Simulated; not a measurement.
# Sb2Ti, r2SCAN: a self-consistent calculation at fixed positions

Program: an electronic-structure code (development build), plane waves with its own PAW datasets. The cell is a known structure type with other elements put in, then strained and with its atoms displaced. It was generated, and needn't be a real material.

## Input

Lengths are in Å, energies in eV and positions fractional. Keys for the starting density, mixing and convergence are left out.

```yaml
crystal:
  lattice:
    - [0.000624, 3.242553, 3.233432]
    - [3.255681, -0.004174, 3.238229]
    - [3.265597, 3.257266, -0.014089]
  atoms:
    - { symbol: Sb, position: [0.006226, 0.000746, 0.014789] }
    - { symbol: Ti, position: [0.311431, 0.197777, 0.246758] }
    - { symbol: Sb, position: [0.781119, 0.68551, 0.790171] }
kpoints:
  mp_grid: { grid: [5, 5, 5], shift: [0.5, 0.0, 0.0] }
magnetization:
  spin_polarized: false
scf:
  occupations: { method: fermi_dirac }
  lower_state_search: "off"
hamiltonian:
  pseudopotentials: { kind: paw }
  xc: r2scan
basis:
  ecutwfc: 500
```

## Result

- Free energy: -15500.5076 eV per cell, -5166.8359 eV per atom (its zero depends on the PAW datasets)
- Energy extrapolated to zero smearing: -15500.4651 eV per cell
- Valence electrons: 42
- k-points at the start of the run: 63
- Spin: not polarised

Electrons near each atom are the smooth valence density's integral over a sphere (radii in Å: Sb 1.40, Ti 1.40). The spheres may overlap, only waves up to 11 Å⁻¹ are summed, and the values aren't ionic charges.

| Atom | Electrons |
|---|---|
| Sb 1 | 13.51 |
| Ti 2 | 10.83 |
| Sb 3 | 13.28 |

Long-wave Fourier components of the smooth valence density, as its integral over the cell times exp(-iG·r), in electrons:

| h k l | d, Å | Re | Im |
|---|---|---|---|
| 0 0 1 | 3.770 | 13.3 | 0.65 |
| 0 1 0 | 3.754 | 9.12 | 1.51 |
| 1 1 1 | 3.748 | 10.2 | -3.37 |
| 1 0 0 | 3.747 | 9.26 | 1.98 |
| 0 1 1 | 3.260 | -7.16 | -5.05 |
| 1 0 1 | 3.252 | -6.32 | 5.62 |
| 1 1 0 | 3.243 | -7.45 | -1.92 |
| 1 1 2 | 2.306 | 19.0 | -3.65 |
| 0 1 -1 | 2.303 | 17.8 | 6.55 |
| 1 0 -1 | 2.303 | 18.9 | -1.52 |
| 1 -1 0 | 2.299 | 16.8 | -7.83 |
| 1 2 1 | 2.296 | 18.7 | 3.09 |
| 2 1 1 | 2.290 | 18.5 | -5.13 |
| 0 1 2 | 1.969 | 3.20 | -2.40 |

This state isn't known to be the ground state.
